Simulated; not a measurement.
# Te2CuRh, a composed functional: a self-consistent calculation at fixed positions

Program: an electronic-structure code (development build), plane waves with its own PAW datasets. The cell is a known structure type with other elements put in, then strained and with its atoms displaced. It was generated, and needn't be a real material.

## Input

Lengths are in Å, energies in eV and positions fractional. Keys for the starting density, mixing and convergence are left out.

```yaml
crystal:
  lattice:
    - [3.086519, -0.015849, -0.019187]
    - [-0.020574, 3.892137, -0.001773]
    - [-0.042278, -0.00301, 6.913297]
  atoms:
    - { symbol: Te, position: [0.508832, 0.591213, 0.774577] }
    - { symbol: Cu, position: [0.52671, 0.971196, 0.535272] }
    - { symbol: Rh, position: [0.04274, 0.52685, 0.48252] }
    - { symbol: Te, position: [0.977729, 0.065012, 0.231721] }
kpoints:
  mp_grid: { grid: [6, 5, 3], shift: [0.0, 0.5, 0.5] }
magnetization:
  spin_polarized: false
scf:
  occupations: { method: cold, width: 0.0308 }
  lower_state_search: "off"
hamiltonian:
  pseudopotentials: { kind: paw }
  xc: { exchange: rpbe, correlation: pbe }
basis:
  ecutwfc: 420
```

## Result

- Free energy: -27016.8446 eV per cell, -6754.2111 eV per atom (its zero depends on the PAW datasets)
- Energy extrapolated to zero smearing: -27016.8446 eV per cell
- Valence electrons: 68
- k-points at the start of the run: 46
- Spin: not polarised

Electrons near each atom are the smooth valence density's integral over a sphere (radii in Å: Te 1.40, Cu 1.40, Rh 1.40). The spheres may overlap, only waves up to 11 Å⁻¹ are summed, and the values aren't ionic charges.

| Atom | Electrons |
|---|---|
| Te 1 | 14.37 |
| Cu 2 | 19.37 |
| Rh 3 | 16.74 |
| Te 4 | 14.21 |

Long-wave Fourier components of the smooth valence density, as its integral over the cell times exp(-iG·r), in electrons:

| h k l | d, Å | Re | Im |
|---|---|---|---|
| 0 0 1 | 6.913 | -29.1 | 2.18 |
| 0 1 0 | 3.892 | 4.06 | 6.68 |
| 0 0 2 | 3.456 | 5.45 | -3.21 |
| 0 1 -1 | 3.393 | 6.55 | 9.02 |
| 0 1 1 | 3.390 | -13.3 | -17.6 |
| 1 0 0 | 3.086 | -4.08 | 1.42 |
| 1 0 -1 | 2.831 | 3.51 | 22.3 |
| 1 0 1 | 2.805 | 3.39 | -20.9 |
| 0 1 -2 | 2.586 | 3.59 | 14.2 |
| 0 1 2 | 2.583 | 0.94 | -8.78 |
| 1 -1 0 | 2.431 | -7.75 | 13.1 |
| 1 1 0 | 2.406 | -7.36 | -3.00 |
| 1 0 -2 | 2.316 | -5.05 | -4.79 |
| 0 0 3 | 2.304 | -23.2 | 5.49 |

This state isn't known to be the ground state.
